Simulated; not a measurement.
# Fe2O6La2, PBE +U: a self-consistent calculation at fixed positions

Program: an electronic-structure code (development build), plane waves with its own PAW datasets. The cell is a known structure type with other elements put in, at an estimated volume. It was generated, and needn't be a real material.

## Input

Lengths are in Å, energies in eV and positions fractional. Keys for the starting density, mixing and convergence are left out.

```yaml
crystal:
  lattice:
    - [4.05446891, 0.0, 0.0]
    - [0.0, 4.05446891, 0.0]
    - [0.0, 0.0, 8.10893782]
  atoms:
    - { symbol: Fe, position: [0.0, 0.0, 0.0], spin: 5.0 }
    - { symbol: Fe, position: [0.0, 0.0, 0.5], spin: -5.0 }
    - { symbol: O, position: [0.5, 0.0, 0.0] }
    - { symbol: O, position: [0.5, 0.0, 0.5] }
    - { symbol: O, position: [0.0, 0.5, 0.0] }
    - { symbol: O, position: [0.0, 0.5, 0.5] }
    - { symbol: O, position: [0.0, 0.0, 0.25] }
    - { symbol: O, position: [0.0, 0.0, 0.75] }
    - { symbol: La, position: [0.5, 0.5, 0.25] }
    - { symbol: La, position: [0.5, 0.5, 0.75] }
kpoints:
  mp_grid: { grid: [5, 5, 3], shift: [0.0, 0.0, 0.0] }
magnetization:
  spin_polarized: true
scf:
  occupations: { method: fermi_dirac }
hamiltonian:
  pseudopotentials: { kind: paw }
  xc: pbe
  hubbard:
    projectors: all-electron-ortho-atomic
    sites: [{ species: Fe, l: d, u_eff: 6.09 }]
basis:
  ecutwfc: 420
```

## Result

- Free energy: -24868.6442 eV per cell, -2486.8644 eV per atom (its zero depends on the PAW datasets)
- Energy extrapolated to zero smearing: -24868.6441 eV per cell
- Valence electrons: 90
- k-points at the start of the run: 12
- Spin: collinear
- Total spin moment of the cell: about 0.0 μB

Electrons near each atom are the smooth valence density's integral over a sphere (radii in Å: Fe 1.40, O 0.95, La 1.40). The spheres may overlap, only waves up to 11 Å⁻¹ are summed, and the values aren't ionic charges. The spin moments are the program's own, from other spheres that don't overlap.

| Atom | Electrons | Spin moment, μB |
|---|---|---|
| Fe 1 | 15.72 | 4.01 |
| Fe 2 | 15.72 | -4.01 |
| O 3 | 5.67 | 0.16 |
| O 4 | 5.67 | -0.16 |
| O 5 | 5.67 | 0.16 |
| O 6 | 5.67 | -0.16 |
| O 7 | 5.66 | 0.00 |
| O 8 | 5.66 | 0.00 |
| La 9 | 8.01 | 0.00 |
| La 10 | 8.01 | 0.00 |

Long-wave Fourier components of the smooth valence density, as the integral over the cell of the density times exp(-iG·r), in electrons:

| h k l | d, Å | Re | Im |
|---|---|---|---|
| 0 0 2 | 4.054 | 24.1 | 0.00 |
| 0 1 0 | 4.054 | 24.1 | 0.00 |
| 1 0 0 | 4.054 | 24.1 | 0.00 |
| 0 1 2 | 2.867 | 20.2 | 0.00 |
| 0 1 -2 | 2.867 | 20.2 | 0.00 |
| 1 0 2 | 2.867 | 20.2 | 0.00 |
| 1 0 -2 | 2.867 | 20.2 | 0.00 |
| 1 1 0 | 2.867 | 20.2 | 0.00 |
| 1 -1 0 | 2.867 | 20.2 | 0.00 |
| 1 1 2 | 2.341 | -7.85 | 0.00 |
| 1 1 -2 | 2.341 | -7.85 | 0.00 |
| 1 -1 2 | 2.341 | -7.85 | 0.00 |
| 1 -1 -2 | 2.341 | -7.85 | 0.00 |
| 0 0 4 | 2.027 | 38.2 | 0.00 |

This state isn't known to be the ground state.
